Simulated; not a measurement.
# Tl, PBE with spin-orbit coupling: a self-consistent calculation at fixed positions

Program: an electronic-structure code (development build), plane waves with its own PAW datasets. The cell matches entry 1540913 of the Crystallography Open Database, at 0.500 times its volume per atom.

## Input

Lengths are in Å, energies in eV and positions fractional. Keys for the starting density, mixing and convergence are left out.

```yaml
crystal:
  lattice:
    - [-1.940662, 1.940662, 1.940662]
    - [1.940662, -1.940662, 1.940662]
    - [1.940662, 1.940662, -1.940662]
  atoms:
    - { symbol: Tl, position: [0.0, 0.0, 0.0] }
kpoints:
  mp_grid: { grid: [7, 7, 7], shift: [0.5, 0.5, 0.5] }
magnetization:
  noncollinear: true
  spin_orbit: true
scf:
  occupations: { method: fermi_dirac }
hamiltonian:
  pseudopotentials: { kind: paw_fr }
  xc: pbe
basis:
  ecutwfc: 420
```

## Result

- Free energy: -11479.9582 eV per cell, -11479.9582 eV per atom (its zero depends on the PAW datasets)
- Energy extrapolated to zero smearing: -11479.9457 eV per cell
- Valence electrons: 13
- k-points at the start of the run: 20
- Spin: spinor wavefunctions, with every site's spin moment under 0.01 μB

Electrons near each atom are the smooth valence density's integral over a sphere (radii in Å: Tl 1.40). The spheres may overlap, only waves up to 11 Å⁻¹ are summed, and the values aren't ionic charges.

| Atom | Electrons |
|---|---|
| Tl 1 | 11.26 |

Long-wave Fourier components of the smooth valence density, as its integral over the cell times exp(-iG·r), in electrons:

| h k l | d, Å | Re | Im |
|---|---|---|---|
| 0 0 1 | 2.744 | 6.22 | 0.00 |
| 0 1 0 | 2.744 | 6.22 | 0.00 |
| 0 1 -1 | 2.744 | 6.22 | 0.00 |
| 1 0 0 | 2.744 | 6.22 | 0.00 |
| 1 0 -1 | 2.744 | 6.22 | 0.00 |
| 1 -1 0 | 2.744 | 6.22 | 0.00 |
| 1 1 -1 | 1.941 | 3.57 | 0.00 |
| 1 -1 1 | 1.941 | 3.57 | 0.00 |
| 1 -1 -1 | 1.941 | 3.57 | 0.00 |
| 1 0 1 | 1.585 | 2.22 | 0.00 |
| 1 1 0 | 1.585 | 2.22 | 0.00 |
| 0 1 1 | 1.585 | 2.22 | 0.00 |
| 0 1 -2 | 1.585 | 2.22 | 0.00 |
| 0 2 -1 | 1.585 | 2.22 | 0.00 |

This state isn't known to be the ground state.
